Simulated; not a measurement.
# PbNBi3, a composed functional: a self-consistent calculation at fixed positions

Program: an electronic-structure code (development build), plane waves with its own PAW datasets. The cell is a known structure type with other elements put in, at an estimated volume, with no exact symmetry. It was generated, and needn't be a real material.

## Input

Lengths are in Å, energies in eV and positions fractional. Keys for the starting density, mixing and convergence are left out.

```yaml
crystal:
  lattice:
    - [5.17072181, -0.10948123, 0.03810849]
    - [-0.10948123, 5.21576048, 0.0400009]
    - [0.03810849, 0.0400009, 5.30093571]
  atoms:
    - { symbol: Pb, position: [0.510168, 0.511248, 0.528483] }
    - { symbol: "N", position: [0.039115, 0.016588, 0.986024] }
    - { symbol: Bi, position: [0.007713, 0.493887, 0.510393] }
    - { symbol: Bi, position: [0.547274, 0.009605, 0.532262] }
    - { symbol: Bi, position: [0.476075, 0.501724, 0.991024] }
kpoints:
  mp_grid: { grid: [4, 4, 4], shift: [0.0, 0.5, 0.5] }
magnetization:
  spin_polarized: false
scf:
  occupations: { method: gaussian, width: 0.0119 }
  lower_state_search: "off"
hamiltonian:
  pseudopotentials: { kind: paw }
  xc: { exchange: r2scan, correlation: pbe }
basis:
  ecutwfc: 500
```

## Result

- Free energy: -49516.9756 eV per cell, -9903.3951 eV per atom (its zero depends on the PAW datasets)
- Energy extrapolated to zero smearing: -49516.9752 eV per cell
- Valence electrons: 64
- k-points at the start of the run: 32
- Spin: not polarised

Electrons near each atom are the smooth valence density's integral over a sphere (radii in Å: Pb 1.40, N 1.02, Bi 1.40). The spheres may overlap, only waves up to 11 Å⁻¹ are summed, and the values aren't ionic charges.

| Atom | Electrons |
|---|---|
| Pb 1 | 12.82 |
| N 2 | 4.16 |
| Bi 3 | 12.96 |
| Bi 4 | 12.93 |
| Bi 5 | 12.94 |

Long-wave Fourier components of the smooth valence density, as its integral over the cell times exp(-iG·r), in electrons:

| h k l | d, Å | Re | Im |
|---|---|---|---|
| 0 0 1 | 5.300 | -17.9 | 6.18 |
| 0 1 0 | 5.212 | -18.2 | -0.74 |
| 1 0 0 | 5.167 | -17.6 | 0.69 |
| 1 -1 0 | 3.749 | 3.52 | 4.16 |
| 0 1 1 | 3.746 | 3.45 | -0.50 |
| 1 0 1 | 3.728 | 2.17 | -8.31 |
| 0 1 -1 | 3.687 | 3.34 | 0.52 |
| 1 0 -1 | 3.672 | 3.09 | -2.19 |
| 1 1 0 | 3.594 | 3.59 | 2.16 |
| 1 -1 -1 | 3.062 | 19.7 | -1.77 |
| 1 -1 1 | 3.060 | 18.8 | -1.78 |
| 1 1 1 | 3.005 | 18.3 | -1.78 |
| 1 1 -1 | 2.946 | 18.5 | -1.81 |
| 0 0 2 | 2.650 | 28.7 | -4.60 |

This state isn't known to be the ground state.
